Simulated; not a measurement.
# Se4Nb2Na2, PBE: a self-consistent calculation at fixed positions

Program: an electronic-structure code (development build), plane waves with its own PAW datasets. The cell is a known structure type with other elements put in, then strained and with its atoms displaced. It was generated, and needn't be a real material.

## Input

Lengths are in Å, energies in eV and positions fractional. Keys for the starting density, mixing and convergence are left out.

```yaml
crystal:
  lattice:
    - [1.766741, 3.030519, -0.030349]
    - [-1.751805, 3.021896, 0.003607]
    - [-0.146479, -0.066603, 15.378437]
  atoms:
    - { symbol: Se, position: [0.303912, 0.330674, 0.144671] }
    - { symbol: Se, position: [0.672411, 0.649885, 0.642814] }
    - { symbol: Se, position: [0.363986, 0.315173, 0.35953] }
    - { symbol: Se, position: [0.641758, 0.649569, 0.859442] }
    - { symbol: Nb, position: [0.030025, 0.001926, 0.248567] }
    - { symbol: Nb, position: [0.02106, 0.99263, 0.744062] }
    - { symbol: Na, position: [0.029201, 0.980552, 0.99582] }
    - { symbol: Na, position: [0.988479, 0.000411, 0.495771] }
kpoints:
  mp_grid: { grid: [6, 6, 2], shift: [0.0, 0.5, 0.5] }
magnetization:
  spin_polarized: false
scf:
  occupations: { method: fermi_dirac }
  lower_state_search: "off"
hamiltonian:
  pseudopotentials: { kind: paw }
  xc: pbe
basis:
  ecutwfc: 420
```

## Result

- Free energy: -33961.3111 eV per cell, -4245.1639 eV per atom (its zero depends on the PAW datasets)
- Energy extrapolated to zero smearing: -33961.3067 eV per cell
- Valence electrons: 108
- k-points at the start of the run: 36
- Spin: not polarised

Electrons near each atom are the smooth valence density's integral over a sphere (radii in Å: Se 1.40, Nb 1.40, Na 1.40). The spheres may overlap, only waves up to 11 Å⁻¹ are summed, and the values aren't ionic charges.

| Atom | Electrons |
|---|---|
| Se 1 | 15.28 |
| Se 2 | 15.30 |
| Se 3 | 15.21 |
| Se 4 | 15.17 |
| Nb 5 | 11.40 |
| Nb 6 | 11.39 |
| Na 7 | 8.28 |
| Na 8 | 8.28 |

Long-wave Fourier components of the smooth valence density, as its integral over the cell times exp(-iG·r), in electrons:

| h k l | d, Å | Re | Im |
|---|---|---|---|
| 0 0 1 | 15.376 | -0.51 | -0.12 |
| 0 0 2 | 7.688 | -19.3 | 0.09 |
| 0 0 3 | 5.125 | 0.64 | 0.48 |
| 0 0 4 | 3.844 | -14.2 | 4.96 |
| 0 0 5 | 3.075 | -0.33 | -0.01 |
| 1 0 0 | 3.048 | 3.86 | -3.34 |
| 0 1 0 | 3.035 | 4.36 | -0.90 |
| 1 1 0 | 3.026 | 7.19 | -4.23 |
| 1 0 -1 | 3.002 | 29.7 | -2.55 |
| 0 1 1 | 2.985 | -30.0 | -1.08 |
| 1 0 1 | 2.978 | -27.8 | -4.27 |
| 1 1 -1 | 2.974 | -29.3 | -6.19 |
| 0 1 -1 | 2.971 | 28.3 | 3.84 |
| 1 1 1 | 2.964 | 28.4 | 0.87 |

This state isn't known to be the ground state.
